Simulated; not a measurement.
# O4Fe2Li2, PBE with spin-orbit coupling: a self-consistent calculation at fixed positions

Program: an electronic-structure code (development build), plane waves with its own PAW datasets. The cell is a known structure type with other elements put in, at an estimated volume. It was generated, and needn't be a real material.

## Input

Lengths are in Å, energies in eV and positions fractional. Keys for the starting density, mixing and convergence are left out.

```yaml
crystal:
  lattice:
    - [1.406994, 0.812326, 4.682649]
    - [-1.406994, 2.436979, 0.0]
    - [1.406994, 4.061632, -4.682649]
  atoms:
    - { symbol: O, position: [0.4536, 0.2268, 0.7732] }
    - { symbol: O, position: [0.9536, 0.2268, 0.2732] }
    - { symbol: O, position: [0.0464, 0.7732, 0.7268] }
    - { symbol: O, position: [0.5464, 0.7732, 0.2268] }
    - { symbol: Fe, position: [0.0, 0.0, 0.0], spin: 4, spin_axis: [0.22135, 0.63898, -0.73668] }
    - { symbol: Fe, position: [0.5, 0.0, 0.5], spin: 4, spin_axis: [0.22135, 0.63898, -0.73668] }
    - { symbol: Li, position: [0.0, 0.5, 0.5] }
    - { symbol: Li, position: [0.5, 0.5, 0.0] }
kpoints:
  mp_grid: { grid: [5, 7, 4], shift: [0.5, 0.5, 0.5] }
magnetization:
  noncollinear: true
  spin_orbit: true
scf:
  occupations: { method: methfessel_paxton, width: 0.0937 }
hamiltonian:
  pseudopotentials: { kind: paw_fr }
  xc: pbe
basis:
  ecutwfc: 420
```

## Result

- Free energy: -11637.8997 eV per cell, -1454.7375 eV per atom (its zero depends on the PAW datasets)
- Energy extrapolated to zero smearing: -11637.8991 eV per cell
- Valence electrons: 62
- k-points at the start of the run: 70
- Spin: spinor wavefunctions
- Total spin moment of the cell: about (-0.8, -1.2, -7.8) μB

Electrons near each atom are the smooth valence density's integral over a sphere (radii in Å: O 0.95, Fe 1.40, Li 1.40). The spheres may overlap, only waves up to 11 Å⁻¹ are summed, and the values aren't ionic charges. The spin moments are the program's own, under a smooth weight round each atom that overlaps its neighbours', so an atom can show some of a neighbour's spin and they needn't add up to the total.

| Atom | Electrons | Spin moment (x, y, z), μB |
|---|---|---|
| O 1 | 5.61 | -0.04, -0.06, -0.39 |
| O 2 | 5.61 | -0.04, -0.06, -0.39 |
| O 3 | 5.61 | -0.04, -0.06, -0.39 |
| O 4 | 5.61 | -0.04, -0.06, -0.39 |
| Fe 5 | 15.36 | -0.34, -0.49, -3.22 |
| Fe 6 | 15.36 | -0.34, -0.49, -3.22 |
| Li 7 | 5.78 | -0.01, -0.02, -0.14 |
| Li 8 | 5.78 | -0.01, -0.02, -0.14 |

Long-wave Fourier components of the smooth valence density, as its integral over the cell times exp(-iG·r), in electrons:

| h k l | d, Å | Re | Im |
|---|---|---|---|
| 1 0 -1 | 4.683 | 13.2 | 0.00 |
| 1 0 1 | 2.401 | 18.3 | 0.00 |
| 0 1 0 | 2.401 | 18.3 | 0.00 |
| 0 1 2 | 2.401 | 18.3 | 0.00 |
| 2 0 -2 | 2.341 | 13.1 | 0.00 |
| 1 -1 -1 | 2.302 | 8.63 | 0.00 |
| 0 0 2 | 2.302 | 8.63 | 0.00 |
| 1 1 1 | 2.302 | 8.63 | 0.00 |
| 2 0 0 | 2.002 | 29.8 | 0.00 |
| 1 1 -1 | 2.002 | 29.8 | 0.00 |
| 1 -1 -3 | 2.002 | 29.8 | 0.00 |
| 2 -1 -2 | 1.841 | 19.6 | 0.00 |
| 1 0 -3 | 1.841 | 19.6 | 0.00 |
| 2 1 0 | 1.841 | 19.6 | 0.00 |

This state isn't known to be the ground state.
